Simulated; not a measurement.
# P2Ir2Ba, r2SCAN: a self-consistent calculation at fixed positions

Program: an electronic-structure code (development build), plane waves with its own PAW datasets. The cell is strained, with displaced atoms. It was generated, and needn't be a real material.

## Input

Lengths are in Å, energies in eV and positions fractional. Keys for the starting density, mixing and convergence are left out.

```yaml
crystal:
  lattice:
    - [0.054378, 3.942221, -0.037807]
    - [3.859956, 0.054378, 0.035757]
    - [1.900207, 2.058526, -5.960951]
  atoms:
    - { symbol: P, position: [0.337559, 0.354055, 0.295981] }
    - { symbol: P, position: [0.635151, 0.65168, 0.704077] }
    - { symbol: Ir, position: [0.719565, 0.269514, 0.506956] }
    - { symbol: Ir, position: [0.238824, 0.76182, 0.498731] }
    - { symbol: Ba, position: [0.011787, 0.008656, 0.991691] }
kpoints:
  mp_grid: { grid: [5, 5, 3], shift: [0.0, 0.5, 0.0] }
magnetization:
  spin_polarized: false
scf:
  occupations: { method: cold, width: 0.1375 }
  lower_state_search: "off"
hamiltonian:
  pseudopotentials: { kind: paw }
  xc: r2scan
basis:
  ecutwfc: 500
```

## Result

- Free energy: -31384.4799 eV per cell, -6276.8960 eV per atom (its zero depends on the PAW datasets)
- Energy extrapolated to zero smearing: -31384.4783 eV per cell
- Valence electrons: 54
- k-points at the start of the run: 38
- Spin: not polarised

Electrons near each atom are the smooth valence density's integral over a sphere (radii in Å: P 1.39, Ir 1.40, Ba 1.40). The spheres may overlap, only waves up to 11 Å⁻¹ are summed, and the values aren't ionic charges.

| Atom | Electrons |
|---|---|
| P 1 | 5.41 |
| P 2 | 5.55 |
| Ir 3 | 16.60 |
| Ir 4 | 16.58 |
| Ba 5 | 7.46 |

Long-wave Fourier components of the smooth valence density, as the integral over the cell of the density times exp(-iG·r), in electrons:

| h k l | d, Å | Re | Im |
|---|---|---|---|
| 0 0 1 | 5.958 | -24.2 | 0.92 |
| 1 0 1 | 3.764 | 2.49 | -0.30 |
| 1 0 0 | 3.719 | 0.21 | -0.82 |
| 0 1 0 | 3.692 | 1.07 | -0.14 |
| 0 1 1 | 3.650 | 2.76 | -0.08 |
| 0 0 2 | 2.979 | 19.9 | -0.37 |
| 1 0 2 | 2.826 | 5.68 | 0.31 |
| 1 1 1 | 2.796 | -12.6 | -0.27 |
| 0 1 -1 | 2.795 | 5.65 | -0.35 |
| 1 0 -1 | 2.770 | 7.10 | 0.11 |
| 0 1 2 | 2.741 | 4.01 | 0.28 |
| 1 -1 0 | 2.719 | -11.9 | -3.86 |
| 1 1 2 | 2.532 | 18.3 | -0.17 |
| 1 1 0 | 2.531 | 18.2 | 0.18 |

This state isn't known to be the ground state.
